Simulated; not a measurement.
# Te2Ge2Al, PBE: a self-consistent calculation at fixed positions

Program: an electronic-structure code (development build), plane waves with its own PAW datasets. The cell is a crystal's, with a point defect. It was generated, and needn't be a real material.

## Input

Lengths are in Å, energies in eV and positions fractional. Keys for the starting density, mixing and convergence are left out.

```yaml
crystal:
  lattice:
    - [-3.154608, 6.391321, 3.123612]
    - [3.17589, -0.005911, 3.156716]
    - [3.163752, 3.19712, 0.006226]
  atoms:
    - { symbol: Te, position: [0.246434, 0.754848, 0.511228] }
    - { symbol: Te, position: [0.747772, 0.246925, 0.511682] }
    - { symbol: Ge, position: [0.007476, 0.035182, 0.993181] }
    - { symbol: Ge, position: [0.497074, 0.514725, 0.983854] }
    - { symbol: Al, position: [0.119379, 0.40846, 0.281034] }
kpoints:
  mp_grid: { grid: [3, 5, 5], shift: [0.0, 0.0, 0.5] }
magnetization:
  spin_polarized: false
scf:
  occupations: { method: fermi_dirac, width: 0.0252 }
  lower_state_search: "off"
hamiltonian:
  pseudopotentials: { kind: paw }
  xc: pbe
basis:
  ecutwfc: 420
```

## Result

- Free energy: -23086.1151 eV per cell, -4617.2230 eV per atom (its zero depends on the PAW datasets)
- Energy extrapolated to zero smearing: -23086.1120 eV per cell
- Valence electrons: 63
- k-points at the start of the run: 38
- Spin: not polarised

Electrons near each atom are the smooth valence density's integral over a sphere (radii in Å: Te 1.40, Ge 1.40, Al 1.40). The spheres may overlap, only waves up to 11 Å⁻¹ are summed, and the values aren't ionic charges.

| Atom | Electrons |
|---|---|
| Te 1 | 14.18 |
| Te 2 | 14.05 |
| Ge 3 | 12.76 |
| Ge 4 | 12.54 |
| Al 5 | 2.26 |

Long-wave Fourier components of the smooth valence density, as its integral over the cell times exp(-iG·r), in electrons:

| h k l | d, Å | Re | Im |
|---|---|---|---|
| 1 0 0 | 7.294 | 1.78 | -2.34 |
| 1 0 1 | 3.848 | -0.91 | -1.96 |
| 0 1 1 | 3.824 | -1.04 | -0.97 |
| 0 1 0 | 3.812 | -0.51 | -1.95 |
| 1 -1 0 | 3.673 | -0.98 | 3.44 |
| 1 1 1 | 3.664 | -0.39 | 0.09 |
| 0 0 1 | 3.654 | -0.68 | 2.15 |
| 2 0 0 | 3.647 | -0.49 | -2.37 |
| 2 0 1 | 3.198 | 38.9 | 0.24 |
| 1 -1 -1 | 3.164 | 38.6 | 2.97 |
| 1 1 0 | 3.145 | 38.2 | -2.99 |
| 2 -1 0 | 2.923 | -0.36 | 0.32 |
| 2 1 1 | 2.909 | 0.34 | -2.86 |
| 1 0 -1 | 2.889 | 0.15 | 0.24 |

This state isn't known to be the ground state.
